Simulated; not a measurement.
# Yb2Pr2Se6, a composed functional: a self-consistent calculation at fixed positions

Program: an electronic-structure code (development build), plane waves with its own PAW datasets. The cell is a known structure type with other elements put in, at an estimated volume. It was generated, and needn't be a real material.

## Input

Lengths are in Å, energies in eV and positions fractional. Keys for the starting density, mixing and convergence are left out.

```yaml
crystal:
  lattice:
    - [4.037456, 0.0, 0.0]
    - [2.018728, -6.555322, 0.0]
    - [0.0, 0.0, -9.919534]
  atoms:
    - { symbol: Yb, position: [0.0, 0.0, 0.0] }
    - { symbol: Yb, position: [0.0, 0.0, 0.5] }
    - { symbol: Pr, position: [0.74821, 0.50358, 0.75] }
    - { symbol: Pr, position: [0.25179, 0.49642, 0.25] }
    - { symbol: Se, position: [0.08601, 0.82798, 0.75] }
    - { symbol: Se, position: [0.91399, 0.17202, 0.25] }
    - { symbol: Se, position: [0.35619, 0.28762, 0.93755] }
    - { symbol: Se, position: [0.64381, 0.71238, 0.43755] }
    - { symbol: Se, position: [0.64381, 0.71238, 0.06245] }
    - { symbol: Se, position: [0.35619, 0.28762, 0.56245] }
kpoints:
  mp_grid: { grid: [5, 3, 2], shift: [0.0, 0.5, 0.5] }
magnetization:
  spin_polarized: false
scf:
  occupations: { method: fermi_dirac, width: 0.0159 }
  lower_state_search: "off"
hamiltonian:
  pseudopotentials: { kind: paw }
  xc:
    exchange: { pbe: { weight: 1.0, kappa: 1.097, mu: 0.1877 } }
    correlation: lda
basis:
  ecutwfc: 420
```

## Result

- Free energy: -74597.1311 eV per cell, -7459.7131 eV per atom (its zero depends on the PAW datasets)
- Energy extrapolated to zero smearing: -74597.1090 eV per cell
- Valence electrons: 170
- k-points at the start of the run: 8
- Spin: not polarised

Electrons near each atom are the smooth valence density's integral over a sphere (radii in Å: Yb 1.40, Pr 1.40, Se 1.40). The spheres may overlap, only waves up to 11 Å⁻¹ are summed, and the values aren't ionic charges.

| Atom | Electrons |
|---|---|
| Yb 1 | 22.10 |
| Yb 2 | 22.10 |
| Pr 3 | 10.30 |
| Pr 4 | 10.30 |
| Se 5 | 15.20 |
| Se 6 | 15.20 |
| Se 7 | 15.12 |
| Se 8 | 15.12 |
| Se 9 | 15.12 |
| Se 10 | 15.12 |

Long-wave Fourier components of the smooth valence density, as its integral over the cell times exp(-iG·r), in electrons:

| h k l | d, Å | Re | Im |
|---|---|---|---|
| 0 1 0 | 6.555 | 22.5 | 0.00 |
| 0 1 1 | 5.469 | -4.41 | 0.00 |
| 0 1 -1 | 5.469 | 4.41 | 0.00 |
| 0 0 2 | 4.960 | 33.9 | 0.00 |
| 0 1 2 | 3.955 | 32.4 | 0.00 |
| 0 1 -2 | 3.955 | 32.4 | 0.00 |
| 1 0 0 | 3.859 | 27.4 | 0.00 |
| 1 1 0 | 3.859 | 27.4 | 0.00 |
| 1 0 1 | 3.596 | 13.4 | 0.00 |
| 1 0 -1 | 3.596 | -13.4 | 0.00 |
| 1 1 1 | 3.596 | -13.4 | 0.00 |
| 1 1 -1 | 3.596 | 13.4 | 0.00 |
| 0 2 0 | 3.278 | -7.07 | 0.00 |
| 0 2 1 | 3.112 | -25.9 | 0.00 |

This state isn't known to be the ground state.
